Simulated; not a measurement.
# I2C2O6, r2SCAN: a self-consistent calculation at fixed positions

Program: an electronic-structure code (development build), plane waves with its own PAW datasets. The cell is a known structure type with other elements put in, at an estimated volume. It was generated, and needn't be a real material.

## Input

Lengths are in Å, energies in eV and positions fractional. Keys for the starting density, mixing and convergence are left out.

```yaml
crystal:
  lattice:
    - [5.808625, 0.0, 0.0]
    - [-2.904313, 5.030418, 0.0]
    - [0.0, -3.353608, 6.345312]
  atoms:
    - { symbol: I, position: [0.0, 0.0, 0.0] }
    - { symbol: I, position: [0.5, 0.0, 0.5] }
    - { symbol: C, position: [0.25, 0.5, 0.75] }
    - { symbol: C, position: [0.75, 0.5, 0.25] }
    - { symbol: O, position: [0.5195, 0.5, 0.75] }
    - { symbol: O, position: [0.25, 0.7695, 0.75] }
    - { symbol: O, position: [0.9805, 0.2305, 0.75] }
    - { symbol: O, position: [0.4805, 0.5, 0.25] }
    - { symbol: O, position: [0.75, 0.2305, 0.25] }
    - { symbol: O, position: [0.0195, 0.7695, 0.25] }
kpoints:
  mp_grid: { grid: [4, 4, 3], shift: [0.0, 0.0, 0.5] }
magnetization:
  spin_polarized: false
scf:
  occupations: { method: fermi_dirac }
  lower_state_search: "off"
hamiltonian:
  pseudopotentials: { kind: paw }
  xc: r2scan
basis:
  ecutwfc: 500
```

## Result

- Free energy: -18950.1860 eV per cell, -1895.0186 eV per atom (its zero depends on the PAW datasets)
- Energy extrapolated to zero smearing: -18950.0845 eV per cell
- Valence electrons: 78
- k-points at the start of the run: 17
- Spin: not polarised

Electrons near each atom are the smooth valence density's integral over a sphere (radii in Å: I 1.40, C 1.06, O 0.95). The spheres may overlap, only waves up to 11 Å⁻¹ are summed, and the values aren't ionic charges.

| Atom | Electrons |
|---|---|
| I 1 | 14.68 |
| I 2 | 14.68 |
| C 3 | 3.71 |
| C 4 | 3.71 |
| O 5 | 5.47 |
| O 6 | 5.47 |
| O 7 | 5.47 |
| O 8 | 5.47 |
| O 9 | 5.47 |
| O 10 | 5.47 |

Long-wave Fourier components of the smooth valence density, as its integral over the cell times exp(-iG·r), in electrons:

| h k l | d, Å | Re | Im |
|---|---|---|---|
| 1 0 -1 | 4.447 | 12.2 | 0.00 |
| 0 1 0 | 4.447 | 12.2 | 0.00 |
| 1 -1 1 | 4.447 | 12.2 | 0.00 |
| 0 1 -2 | 3.457 | 33.8 | 0.00 |
| 1 0 1 | 3.457 | 33.8 | 0.00 |
| 1 -1 -1 | 3.457 | 33.8 | 0.00 |
| 0 0 2 | 3.173 | -10.3 | 0.00 |
| 1 1 -1 | 2.904 | 12.6 | 0.00 |
| 1 -2 1 | 2.904 | 12.6 | 0.00 |
| 2 -1 0 | 2.904 | 12.6 | 0.00 |
| 2 -1 1 | 2.641 | -17.7 | 0.00 |
| 1 1 0 | 2.641 | 17.7 | 0.00 |
| 1 1 -2 | 2.641 | -17.6 | 0.00 |
| 1 -2 0 | 2.641 | -17.7 | 0.00 |

This state isn't known to be the ground state.
